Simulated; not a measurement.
# Ir2Li2In4, a composed functional: a self-consistent calculation at fixed positions

Program: an electronic-structure code (development build), plane waves with its own PAW datasets. The cell is strained, with displaced atoms. It was generated, and needn't be a real material.

## Input

Lengths are in Å, energies in eV and positions fractional. Keys for the starting density, mixing and convergence are left out.

```yaml
crystal:
  lattice:
    - [-3.11058, 0.043723, 3.042418]
    - [3.267606, -0.123022, 3.199444]
    - [-0.166745, 6.294714, -0.079299]
  atoms:
    - { symbol: Ir, position: [0.999623, 0.973423, 0.079253] }
    - { symbol: Ir, position: [0.439544, 0.507024, 0.519209] }
    - { symbol: Li, position: [0.969864, 0.000124, 0.504585] }
    - { symbol: Li, position: [0.50558, 0.489215, 0.019438] }
    - { symbol: In, position: [0.053014, 0.479455, 0.245868] }
    - { symbol: In, position: [0.532376, 0.991244, 0.778236] }
    - { symbol: In, position: [0.015426, 0.493492, 0.772573] }
    - { symbol: In, position: [0.510353, 0.961487, 0.265434] }
kpoints:
  mp_grid: { grid: [4, 4, 3], shift: [0.5, 0.5, 0.0] }
magnetization:
  spin_polarized: false
scf:
  occupations: { method: fermi_dirac, width: 0.1442 }
  lower_state_search: "off"
hamiltonian:
  pseudopotentials: { kind: paw }
  xc: { exchange: { rpw86: 0.38, rpbe: 0.62 }, correlation: vwn5 }
basis:
  ecutwfc: 420
```

## Result

- Free energy: -47251.4617 eV per cell, -5906.4327 eV per atom (its zero depends on the PAW datasets)
- Energy extrapolated to zero smearing: -47251.3588 eV per cell
- Valence electrons: 92
- k-points at the start of the run: 24
- Spin: not polarised

Electrons near each atom are the smooth valence density's integral over a sphere (radii in Å: Ir 1.40, Li 1.40, In 1.40). The spheres may overlap, only waves up to 11 Å⁻¹ are summed, and the values aren't ionic charges.

| Atom | Electrons |
|---|---|
| Ir 1 | 16.42 |
| Ir 2 | 16.30 |
| Li 3 | 3.07 |
| Li 4 | 3.13 |
| In 5 | 12.04 |
| In 6 | 11.67 |
| In 7 | 11.79 |
| In 8 | 12.00 |

Long-wave Fourier components of the smooth valence density, as its integral over the cell times exp(-iG·r), in electrons:

| h k l | d, Å | Re | Im |
|---|---|---|---|
| 0 0 1 | 6.287 | 1.03 | -5.87 |
| 0 1 0 | 4.567 | -0.37 | 3.94 |
| 1 0 0 | 4.349 | 0.56 | -5.89 |
| 0 1 -1 | 3.794 | 15.9 | 7.66 |
| 1 0 1 | 3.609 | 15.2 | -1.92 |
| 0 1 1 | 3.603 | 18.7 | -5.68 |
| 1 0 -1 | 3.546 | 20.3 | 10.1 |
| 1 -1 0 | 3.183 | -6.35 | 12.0 |
| 0 0 2 | 3.143 | -10.9 | -5.87 |
| 1 1 0 | 3.117 | -7.06 | 7.48 |
| 1 -1 1 | 2.901 | -0.75 | -10.0 |
| 1 1 -1 | 2.819 | -1.57 | 2.00 |
| 1 -1 -1 | 2.782 | -3.37 | -1.20 |
| 1 1 1 | 2.767 | -3.22 | -5.07 |

This state isn't known to be the ground state.
